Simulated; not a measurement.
# In, a composed functional: a self-consistent calculation at fixed positions

Program: an electronic-structure code (development build), plane waves with its own PAW datasets. The cell matches entry 9012378 of the Crystallography Open Database, at 1.007 times its volume per atom.

## Input

Lengths are in Å, energies in eV and positions fractional. Keys for the starting density, mixing and convergence are left out.

```yaml
crystal:
  lattice:
    - [-2.30072833, 2.30072833, 2.47180222]
    - [2.30072833, -2.30072833, 2.47180222]
    - [2.30072833, 2.30072833, -2.47180222]
  atoms:
    - { symbol: In, position: [0.0, 0.0, 0.0] }
kpoints:
  mp_grid: { grid: [3, 3, 4], shift: [0, 0, 0] }
magnetization:
  spin_polarized: false
scf:
  occupations: { method: gaussian, width: 0.0399 }
hamiltonian:
  pseudopotentials: { kind: paw }
  xc:
    exchange: pbe
    correlation: pbe
    exx: { coeff: 0.329, omega: 0.279 }
basis:
  ecutwfc: 420
```

## Result

The hybrid ran on the mesh above. Its free energy and density were then corrected to a 5×5×6 mesh, by adding the change that a PBE run showed between the two meshes.

- Free energy: -5602.1848 eV per cell, -5602.1848 eV per atom (its zero depends on the PAW datasets)
- Valence electrons: 13
- k-points at the start of the run: 14
- Spin: not polarised

Electrons near each atom are the smooth valence density's integral over a sphere (radii in Å: In 1.40). The spheres may overlap, only waves up to 11 Å⁻¹ are summed, and the values aren't ionic charges.

| Atom | Electrons |
|---|---|
| In 1 | 11.17 |

Long-wave Fourier components of the smooth valence density, as its integral over the cell times exp(-iG·r), in electrons:

| h k l | d, Å | Re | Im |
|---|---|---|---|
| 0 1 0 | 3.368 | 8.22 | 0.00 |
| 0 1 -1 | 3.368 | 8.21 | 0.00 |
| 1 0 0 | 3.368 | 8.22 | 0.00 |
| 1 0 -1 | 3.368 | 8.21 | 0.00 |
| 0 0 1 | 3.254 | 8.01 | 0.00 |
| 1 -1 0 | 3.254 | 8.01 | 0.00 |
| 1 1 -1 | 2.472 | 6.27 | 0.00 |
| 1 -1 1 | 2.301 | 5.79 | 0.00 |
| 1 -1 -1 | 2.301 | 5.79 | 0.00 |
| 0 2 -1 | 1.968 | 4.71 | 0.00 |
| 1 1 0 | 1.968 | 4.72 | 0.00 |
| 1 1 -2 | 1.968 | 4.71 | 0.00 |
| 2 0 -1 | 1.968 | 4.71 | 0.00 |
| 2 -1 -1 | 1.900 | 4.46 | 0.00 |

This state isn't known to be the ground state.
